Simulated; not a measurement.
# P2Ir2Bi, PBEsol: a self-consistent calculation at fixed positions

Program: an electronic-structure code (development build), plane waves with its own PAW datasets. The cell is a crystal's, with a point defect. It was generated, and needn't be a real material.

## Input

Lengths are in Å, energies in eV and positions fractional. Keys for the starting density, mixing and convergence are left out.

```yaml
crystal:
  lattice:
    - [0.034689, 3.71609, 0.032712]
    - [3.784007, 0.034689, -0.041669]
    - [1.975727, 1.823279, -6.02837]
  atoms:
    - { symbol: P, position: [0.366578, 0.367383, 0.273998] }
    - { symbol: P, position: [0.633439, 0.643124, 0.693736] }
    - { symbol: Ir, position: [0.742833, 0.23139, 0.509984] }
    - { symbol: Ir, position: [0.241495, 0.744153, 0.503268] }
    - { symbol: Bi, position: [0.017795, 0.993331, 0.00106] }
kpoints:
  mp_grid: { grid: [5, 5, 3], shift: [0.5, 0.0, 0.0] }
magnetization:
  spin_polarized: false
scf:
  occupations: { method: fermi_dirac, width: 0.0159 }
  lower_state_search: "off"
hamiltonian:
  pseudopotentials: { kind: paw }
  xc: pbesol
basis:
  ecutwfc: 420
```

## Result

- Free energy: -37319.7028 eV per cell, -7463.9406 eV per atom (its zero depends on the PAW datasets)
- Energy extrapolated to zero smearing: -37319.7012 eV per cell
- Valence electrons: 59
- k-points at the start of the run: 38
- Spin: not polarised

Electrons near each atom are the smooth valence density's integral over a sphere (radii in Å: P 1.39, Ir 1.40, Bi 1.40). The spheres may overlap, only waves up to 11 Å⁻¹ are summed, and the values aren't ionic charges.

| Atom | Electrons |
|---|---|
| P 1 | 5.20 |
| P 2 | 6.05 |
| Ir 3 | 16.79 |
| Ir 4 | 16.80 |
| Bi 5 | 12.67 |

Long-wave Fourier components of the smooth valence density, as its integral over the cell times exp(-iG·r), in electrons:

| h k l | d, Å | Re | Im |
|---|---|---|---|
| 0 0 1 | 6.022 | -18.8 | 0.96 |
| 0 1 1 | 3.632 | 6.01 | 0.10 |
| 0 1 0 | 3.586 | 6.99 | 0.57 |
| 1 0 0 | 3.568 | 5.99 | -1.01 |
| 1 0 1 | 3.533 | 5.87 | -1.36 |
| 0 0 2 | 3.011 | 24.8 | -2.44 |
| 0 1 2 | 2.784 | 9.87 | 0.67 |
| 1 0 -1 | 2.751 | 9.88 | -0.96 |
| 0 1 -1 | 2.723 | 8.37 | -0.13 |
| 1 0 2 | 2.703 | 10.2 | -0.38 |
| 1 1 1 | 2.676 | -8.16 | -1.83 |
| 1 -1 0 | 2.626 | -8.14 | -0.44 |
| 1 1 2 | 2.448 | 21.1 | 0.07 |
| 1 1 0 | 2.443 | 21.4 | 1.54 |

This state isn't known to be the ground state.
